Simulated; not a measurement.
# Au2YbSi2, r2SCAN: a self-consistent calculation at fixed positions

Program: an electronic-structure code (development build), plane waves with its own PAW datasets. The cell matches entry 1510465 of the Crystallography Open Database, at 1.029 times its volume per atom.

## Input

Lengths are in Å, energies in eV and positions fractional. Keys for the starting density, mixing and convergence are left out.

```yaml
crystal:
  lattice:
    - [0.0, 4.327731, 0.0]
    - [4.327731, 0.0, 0.0]
    - [2.163866, 2.163866, -5.072743]
  atoms:
    - { symbol: Au, position: [0.75, 0.25, 0.5] }
    - { symbol: Au, position: [0.25, 0.75, 0.5] }
    - { symbol: Yb, position: [0.0, 0.0, 0.0] }
    - { symbol: Si, position: [0.375, 0.375, 0.25] }
    - { symbol: Si, position: [0.625, 0.625, 0.75] }
kpoints:
  mp_grid: { grid: [5, 5, 4], shift: [0.0, 0.0, 0.5] }
magnetization:
  spin_polarized: false
scf:
  occupations: { method: gaussian, width: 0.1663 }
  lower_state_search: standard
hamiltonian:
  pseudopotentials: { kind: paw }
  xc: r2scan
basis:
  ecutwfc: 500
```

## Result

- Free energy: -41413.4993 eV per cell, -8282.6999 eV per atom (its zero depends on the PAW datasets)
- Energy extrapolated to zero smearing: -41413.4761 eV per cell
- Valence electrons: 70
- k-points at the start of the run: 30
- Spin: not polarised

Electrons near each atom are the smooth valence density's integral over a sphere (radii in Å: Au 1.40, Yb 1.40, Si 1.40). The spheres may overlap, only waves up to 11 Å⁻¹ are summed, and the values aren't ionic charges.

| Atom | Electrons |
|---|---|
| Au 1 | 18.11 |
| Au 2 | 18.11 |
| Yb 3 | 21.95 |
| Si 4 | 3.54 |
| Si 5 | 3.54 |

Long-wave Fourier components of the smooth valence density, as its integral over the cell times exp(-iG·r), in electrons:

| h k l | d, Å | Re | Im |
|---|---|---|---|
| 0 0 1 | 5.073 | -11.2 | 0.00 |
| 0 1 0 | 3.981 | 16.1 | 0.00 |
| 0 1 1 | 3.981 | 16.1 | 0.00 |
| 1 0 0 | 3.981 | 16.1 | 0.00 |
| 1 0 1 | 3.981 | 16.1 | 0.00 |
| 1 1 1 | 3.060 | -5.05 | 0.00 |
| 1 -1 0 | 3.060 | -5.05 | 0.00 |
| 0 1 2 | 2.665 | 16.2 | 0.00 |
| 0 1 -1 | 2.665 | 16.2 | 0.00 |
| 1 0 2 | 2.665 | 16.2 | 0.00 |
| 1 0 -1 | 2.665 | 16.2 | 0.00 |
| 1 1 0 | 2.620 | 35.5 | 0.00 |
| 1 1 2 | 2.620 | 35.6 | 0.00 |
| 1 -1 1 | 2.620 | 35.6 | 0.00 |

This state isn't known to be the ground state.
